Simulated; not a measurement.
# Au6In6La6, a composed functional: a self-consistent calculation at fixed positions

Program: an electronic-structure code (development build), plane waves with its own PAW datasets. The cell is strained, with displaced atoms. It was generated, and needn't be a real material.

## Input

Lengths are in Å, energies in eV and positions fractional. Keys for the starting density, mixing and convergence are left out.

```yaml
crystal:
  lattice:
    - [7.525738, -0.010141, -0.008167]
    - [-3.771651, 6.522443, 0.016792]
    - [-0.009122, 0.016389, 8.417119]
  atoms:
    - { symbol: Au, position: [0.013299, 0.005317, 0.250153] }
    - { symbol: Au, position: [0.983599, 0.987817, 0.751358] }
    - { symbol: In, position: [0.237073, 0.001463, 0.008144] }
    - { symbol: In, position: [0.250265, 0.998512, 0.504552] }
    - { symbol: In, position: [0.757177, 0.761141, 0.994043] }
    - { symbol: In, position: [0.750834, 0.76371, 0.50067] }
    - { symbol: In, position: [0.00765, 0.243528, 0.997996] }
    - { symbol: In, position: [0.9881, 0.237491, 0.505019] }
    - { symbol: Au, position: [0.330813, 0.673598, 0.996667] }
    - { symbol: Au, position: [0.358767, 0.682158, 0.500017] }
    - { symbol: Au, position: [0.657078, 0.319646, 0.998255] }
    - { symbol: Au, position: [0.667784, 0.333204, 0.494989] }
    - { symbol: La, position: [0.57652, 0.998706, 0.255537] }
    - { symbol: La, position: [0.598878, 0.004657, 0.745727] }
    - { symbol: La, position: [0.414621, 0.425659, 0.250014] }
    - { symbol: La, position: [0.409655, 0.427719, 0.746747] }
    - { symbol: La, position: [0.999918, 0.591984, 0.249588] }
    - { symbol: La, position: [0.98806, 0.575397, 0.737234] }
kpoints:
  mp_grid: { grid: [3, 3, 2], shift: [0.0, 0.0, 0.5] }
magnetization:
  spin_polarized: false
scf:
  occupations: { method: fermi_dirac }
  lower_state_search: "off"
hamiltonian:
  pseudopotentials: { kind: paw }
  xc: { exchange: { rpbe: 0.18, pbe: 0.82 }, correlation: lda }
basis:
  ecutwfc: 420
```

## Result

- Free energy: -151307.5399 eV per cell, -8405.9744 eV per atom (its zero depends on the PAW datasets)
- Energy extrapolated to zero smearing: -151307.4132 eV per cell
- Valence electrons: 258
- k-points at the start of the run: 9
- Spin: not polarised

Electrons near each atom are the smooth valence density's integral over a sphere (radii in Å: Au 1.40, In 1.40, La 1.40). The spheres may overlap, only waves up to 11 Å⁻¹ are summed, and the values aren't ionic charges.

| Atom | Electrons |
|---|---|
| Au 1 | 18.11 |
| Au 2 | 18.14 |
| In 3 | 11.69 |
| In 4 | 11.67 |
| In 5 | 11.69 |
| In 6 | 11.74 |
| In 7 | 11.67 |
| In 8 | 11.69 |
| Au 9 | 18.05 |
| Au 10 | 18.12 |
| Au 11 | 18.03 |
| Au 12 | 18.08 |
| La 13 | 8.35 |
| La 14 | 8.37 |
| La 15 | 8.33 |
| La 16 | 8.32 |
| La 17 | 8.31 |
| La 18 | 8.32 |

Long-wave Fourier components of the smooth valence density, as its integral over the cell times exp(-iG·r), in electrons:

| h k l | d, Å | Re | Im |
|---|---|---|---|
| 0 0 1 | 8.417 | -1.38 | 0.74 |
| 1 -1 0 | 6.525 | 12.1 | 2.29 |
| 0 1 0 | 6.517 | 16.2 | 1.93 |
| 1 0 0 | 6.510 | 9.15 | 2.22 |
| 1 -1 -1 | 5.167 | 4.63 | -1.99 |
| 0 1 1 | 5.163 | -1.28 | -2.02 |
| 1 0 1 | 5.150 | -1.58 | -2.56 |
| 1 0 -1 | 5.149 | 7.12 | -4.60 |
| 1 -1 1 | 5.147 | -2.81 | -0.71 |
| 0 1 -1 | 5.144 | 1.59 | -0.81 |
| 0 0 2 | 4.208 | 49.4 | -0.32 |
| 1 -2 0 | 3.767 | 53.2 | -15.2 |
| 2 -1 0 | 3.763 | 51.8 | 9.89 |
| 1 1 0 | 3.758 | 53.0 | -14.6 |

This state isn't known to be the ground state.
